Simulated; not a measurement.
# EuSn2Al2, PBE: a self-consistent calculation at fixed positions

Program: an electronic-structure code (development build), plane waves with its own PAW datasets. The cell is a known structure type with other elements put in, then strained and with its atoms displaced. It was generated, and needn't be a real material.

## Input

Lengths are in Å, energies in eV and positions fractional. Keys for the starting density, mixing and convergence are left out.

```yaml
crystal:
  lattice:
    - [2.248648, 3.914081, -0.011279]
    - [-2.241916, 3.910195, 0.009012]
    - [-0.035247, -0.002273, 7.710209]
  atoms:
    - { symbol: Eu, position: [0.040387, 0.918815, 0.022648] }
    - { symbol: Sn, position: [0.357647, 0.278088, 0.299894] }
    - { symbol: Sn, position: [0.660981, 0.717459, 0.713971] }
    - { symbol: Al, position: [0.374446, 0.279347, 0.641172] }
    - { symbol: Al, position: [0.535991, 0.710408, 0.368477] }
kpoints:
  mp_grid: { grid: [5, 5, 3], shift: [0.5, 0.5, 0.5] }
magnetization:
  spin_polarized: false
scf:
  occupations: { method: fermi_dirac }
  lower_state_search: "off"
hamiltonian:
  pseudopotentials: { kind: paw }
  xc: pbe
basis:
  ecutwfc: 420
```

## Result

- Free energy: -21882.0264 eV per cell, -4376.4053 eV per atom (its zero depends on the PAW datasets)
- Energy extrapolated to zero smearing: -21881.5582 eV per cell
- Valence electrons: 51
- k-points at the start of the run: 38
- Spin: not polarised

Electrons near each atom are the smooth valence density's integral over a sphere (radii in Å: Eu 1.40, Sn 1.40, Al 1.40). The spheres may overlap, only waves up to 11 Å⁻¹ are summed, and the values aren't ionic charges.

| Atom | Electrons |
|---|---|
| Eu 1 | 14.68 |
| Sn 2 | 12.61 |
| Sn 3 | 12.55 |
| Al 4 | 2.24 |
| Al 5 | 2.25 |

Long-wave Fourier components of the smooth valence density, as its integral over the cell times exp(-iG·r), in electrons:

| h k l | d, Å | Re | Im |
|---|---|---|---|
| 0 0 1 | 7.710 | 5.21 | -1.78 |
| 1 1 0 | 3.912 | -3.07 | 3.39 |
| 1 0 0 | 3.897 | -2.03 | -2.81 |
| 0 1 0 | 3.892 | 5.97 | 5.67 |
| 0 0 2 | 3.855 | -6.11 | -1.81 |
| 1 0 -1 | 3.490 | 28.5 | -1.35 |
| 1 1 -1 | 3.490 | 1.93 | 4.74 |
| 1 1 1 | 3.488 | 26.1 | -0.49 |
| 0 1 1 | 3.485 | -5.04 | 4.41 |
| 1 0 1 | 3.467 | -0.15 | -2.63 |
| 0 1 -1 | 3.464 | 25.8 | 7.56 |
| 1 0 -2 | 2.752 | 10.4 | 0.50 |
| 0 1 2 | 2.749 | 18.1 | 1.24 |
| 1 1 -2 | 2.747 | 21.6 | 4.99 |

This state isn't known to be the ground state.
